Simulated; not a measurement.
# Co4Tb4Al2, r2SCAN: a self-consistent calculation at fixed positions

Program: an electronic-structure code (development build), plane waves with its own PAW datasets. The cell is a known structure type with other elements put in, then strained and with its atoms displaced. It was generated, and needn't be a real material.

## Input

Lengths are in Å, energies in eV and positions fractional. Keys for the starting density, mixing and convergence are left out.

```yaml
crystal:
  lattice:
    - [4.632976, 2.718073, -0.054612]
    - [4.59428, -2.651879, -0.020193]
    - [1.849706, 0.059061, -7.188353]
  atoms:
    - { symbol: Co, position: [0.288308, 0.991031, 0.998063] }
    - { symbol: Co, position: [0.00189, 0.722791, 0.50194] }
    - { symbol: Co, position: [0.718071, 0.009234, 0.999086] }
    - { symbol: Co, position: [0.979079, 0.301744, 0.496102] }
    - { symbol: Tb, position: [0.507081, 0.214416, 0.639452] }
    - { symbol: Tb, position: [0.797767, 0.51119, 0.855626] }
    - { symbol: Tb, position: [0.494311, 0.799698, 0.352874] }
    - { symbol: Tb, position: [0.204449, 0.508911, 0.149013] }
    - { symbol: Al, position: [0.13646, 0.881236, 0.757297] }
    - { symbol: Al, position: [0.859043, 0.126612, 0.252771] }
kpoints:
  mp_grid: { grid: [4, 4, 3], shift: [0.0, 0.5, 0.5] }
magnetization:
  spin_polarized: false
scf:
  occupations: { method: gaussian, width: 0.0968 }
  lower_state_search: standard
hamiltonian:
  pseudopotentials: { kind: paw }
  xc: r2scan
basis:
  ecutwfc: 500
```

## Result

- Free energy: -61413.8630 eV per cell, -6141.3863 eV per atom (its zero depends on the PAW datasets)
- Energy extrapolated to zero smearing: -61413.8334 eV per cell
- Valence electrons: 150
- k-points at the start of the run: 24
- Spin: not polarised

Electrons near each atom are the smooth valence density's integral over a sphere (radii in Å: Co 1.39, Tb 1.40, Al 1.40). The spheres may overlap, only waves up to 11 Å⁻¹ are summed, and the values aren't ionic charges.

| Atom | Electrons |
|---|---|
| Co 1 | 16.87 |
| Co 2 | 16.88 |
| Co 3 | 16.88 |
| Co 4 | 16.85 |
| Tb 5 | 16.93 |
| Tb 6 | 16.90 |
| Tb 7 | 16.91 |
| Tb 8 | 16.92 |
| Al 9 | 2.40 |
| Al 10 | 2.42 |

Long-wave Fourier components of the smooth valence density, as its integral over the cell times exp(-iG·r), in electrons:

| h k l | d, Å | Re | Im |
|---|---|---|---|
| 0 0 1 | 7.173 | -0.50 | -0.73 |
| 1 0 0 | 4.622 | 4.03 | 2.03 |
| 0 1 0 | 4.578 | 2.90 | 2.03 |
| 1 1 0 | 4.459 | -22.3 | 1.10 |
| 1 1 1 | 4.316 | -0.95 | -1.00 |
| 1 0 1 | 4.168 | -33.0 | -1.20 |
| 0 1 1 | 4.090 | 33.1 | 0.89 |
| 0 1 -1 | 3.663 | -3.79 | 1.59 |
| 1 0 -1 | 3.653 | 6.79 | -1.69 |
| 0 0 2 | 3.586 | 40.0 | 0.90 |
| 1 1 -1 | 3.414 | -0.38 | -0.33 |
| 1 1 2 | 3.229 | 39.7 | -2.30 |
| 1 0 2 | 3.054 | 1.94 | 3.02 |
| 0 1 2 | 3.005 | 2.00 | 0.23 |

This state isn't known to be the ground state.
